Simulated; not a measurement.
# WSr2O6Co, PBE: a self-consistent calculation at fixed positions

Program: an electronic-structure code (development build), plane waves with its own PAW datasets. The cell is strained, with displaced atoms. It was generated, and needn't be a real material.

## Input

Lengths are in Å, energies in eV and positions fractional. Keys for the starting density, mixing and convergence are left out.

```yaml
crystal:
  lattice:
    - [0.031871, 3.98243, 3.905318]
    - [4.181846, -0.083843, 4.021032]
    - [3.9685, 3.884798, 0.129503]
  atoms:
    - { symbol: W, position: [0.00096, 0.996349, 0.024933] }
    - { symbol: Sr, position: [0.237976, 0.242656, 0.258367] }
    - { symbol: Sr, position: [0.736896, 0.748009, 0.759049] }
    - { symbol: O, position: [0.742537, 0.257693, 0.26211] }
    - { symbol: O, position: [0.255468, 0.750065, 0.245957] }
    - { symbol: O, position: [0.249246, 0.75046, 0.753348] }
    - { symbol: O, position: [0.765226, 0.228575, 0.757149] }
    - { symbol: O, position: [0.250608, 0.248775, 0.740421] }
    - { symbol: O, position: [0.768725, 0.745505, 0.256644] }
    - { symbol: Co, position: [0.518631, 0.479874, 0.507494] }
kpoints:
  mp_grid: { grid: [4, 4, 4], shift: [0.0, 0.0, 0.0] }
magnetization:
  spin_polarized: false
scf:
  occupations: { method: fermi_dirac }
  lower_state_search: "off"
hamiltonian:
  pseudopotentials: { kind: paw }
  xc: pbe
basis:
  ecutwfc: 420
```

## Result

- Free energy: -26011.0921 eV per cell, -2601.1092 eV per atom (its zero depends on the PAW datasets)
- Energy extrapolated to zero smearing: -26011.0243 eV per cell
- Valence electrons: 87
- k-points at the start of the run: 36
- Spin: not polarised

Electrons near each atom are the smooth valence density's integral over a sphere (radii in Å: W 1.40, Sr 1.40, O 0.95, Co 1.39). The spheres may overlap, only waves up to 11 Å⁻¹ are summed, and the values aren't ionic charges.

| Atom | Electrons |
|---|---|
| W 1 | 13.16 |
| Sr 2 | 8.03 |
| Sr 3 | 8.02 |
| O 4 | 5.70 |
| O 5 | 5.73 |
| O 6 | 5.65 |
| O 7 | 5.71 |
| O 8 | 5.72 |
| O 9 | 5.74 |
| Co 10 | 17.17 |

Long-wave Fourier components of the smooth valence density, as its integral over the cell times exp(-iG·r), in electrons:

| h k l | d, Å | Re | Im |
|---|---|---|---|
| 0 1 0 | 4.746 | -3.74 | -1.55 |
| 1 1 1 | 4.620 | -4.11 | -0.81 |
| 1 0 0 | 4.567 | -3.78 | 1.54 |
| 0 0 1 | 4.423 | -5.16 | -0.75 |
| 0 1 1 | 4.050 | 21.2 | 1.84 |
| 1 0 1 | 3.973 | 20.9 | -4.08 |
| 1 1 0 | 3.893 | 21.3 | -0.57 |
| 1 -1 0 | 2.903 | 18.9 | -2.71 |
| 1 2 1 | 2.897 | 19.1 | 2.35 |
| 2 1 1 | 2.788 | 18.3 | -0.47 |
| 1 1 2 | 2.774 | 17.9 | -2.18 |
| 0 1 -1 | 2.773 | 18.1 | 3.42 |
| 1 0 -1 | 2.724 | 17.8 | 0.72 |
| 0 2 1 | 2.503 | -4.08 | -2.92 |

This state isn't known to be the ground state.
